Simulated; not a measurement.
# Hg4Na4F6, r2SCAN: a self-consistent calculation at fixed positions

Program: an electronic-structure code (development build), plane waves with its own PAW datasets. The cell is a known structure type with other elements put in, at an estimated volume, with no exact symmetry. It was generated, and needn't be a real material.

## Input

Lengths are in Å, energies in eV and positions fractional. Keys for the starting density, mixing and convergence are left out.

```yaml
crystal:
  lattice:
    - [6.43204647, 0.03884365, -0.01391298]
    - [0.0397243, 6.7365511, 0.06936627]
    - [-3.02169148, 0.04265606, 5.7761583]
  atoms:
    - { symbol: Hg, position: [0.358939, 0.133309, 0.073686] }
    - { symbol: Hg, position: [0.646123, 0.621862, 0.414654] }
    - { symbol: Hg, position: [0.650518, 0.881287, 0.921215] }
    - { symbol: Hg, position: [0.330993, 0.364048, 0.577498] }
    - { symbol: Na, position: [0.135762, 0.828644, 0.409174] }
    - { symbol: Na, position: [0.842193, 0.322558, 0.092493] }
    - { symbol: Na, position: [0.872155, 0.140457, 0.577086] }
    - { symbol: Na, position: [0.143424, 0.664406, 0.894938] }
    - { symbol: F, position: [0.376612, 0.447018, 0.262639] }
    - { symbol: F, position: [0.617008, 0.897284, 0.234543] }
    - { symbol: F, position: [0.551382, 0.55473, 0.685987] }
    - { symbol: F, position: [0.393213, 0.082938, 0.772215] }
    - { symbol: F, position: [0.00857, 0.974787, 0.986333] }
    - { symbol: F, position: [0.989661, 0.540266, 0.5186] }
kpoints:
  mp_grid: { grid: [3, 3, 3], shift: [0.5, 0.0, 0.5] }
magnetization:
  spin_polarized: false
scf:
  occupations: { method: fermi_dirac }
  lower_state_search: "off"
hamiltonian:
  pseudopotentials: { kind: paw }
  xc: r2scan
basis:
  ecutwfc: 500
```

## Result

- Free energy: -66119.7332 eV per cell, -4722.8381 eV per atom (its zero depends on the PAW datasets)
- Energy extrapolated to zero smearing: -66119.6931 eV per cell
- Valence electrons: 158
- k-points at the start of the run: 14
- Spin: not polarised

Electrons near each atom are the smooth valence density's integral over a sphere (radii in Å: Hg 1.40, Na 1.40, F 0.96). The spheres may overlap, only waves up to 11 Å⁻¹ are summed, and the values aren't ionic charges.

| Atom | Electrons |
|---|---|
| Hg 1 | 18.72 |
| Hg 2 | 18.93 |
| Hg 3 | 18.83 |
| Hg 4 | 19.07 |
| Na 5 | 8.18 |
| Na 6 | 8.17 |
| Na 7 | 8.18 |
| Na 8 | 8.22 |
| F 9 | 6.79 |
| F 10 | 6.79 |
| F 11 | 6.89 |
| F 12 | 6.84 |
| F 13 | 6.72 |
| F 14 | 6.76 |

Long-wave Fourier components of the smooth valence density, as its integral over the cell times exp(-iG·r), in electrons:

| h k l | d, Å | Re | Im |
|---|---|---|---|
| 0 1 0 | 6.735 | 0.46 | 1.76 |
| 0 0 1 | 5.769 | -1.72 | 0.38 |
| 1 0 0 | 5.692 | -27.7 | -2.78 |
| 1 0 -1 | 5.542 | -7.19 | -0.76 |
| 0 1 1 | 4.427 | 43.9 | 0.09 |
| 1 1 0 | 4.391 | -22.2 | 6.39 |
| 0 1 -1 | 4.337 | 39.8 | -4.29 |
| 1 -1 0 | 4.305 | 25.8 | 1.19 |
| 1 -1 -1 | 4.280 | -14.6 | -0.12 |
| 1 1 -1 | 4.279 | -7.01 | 3.47 |
| 0 2 0 | 3.368 | 9.36 | -2.31 |
| 1 0 1 | 3.347 | 2.22 | 2.44 |
| 1 0 -2 | 3.256 | 30.9 | 0.34 |
| 2 0 -1 | 3.214 | 0.65 | -3.48 |

This state isn't known to be the ground state.
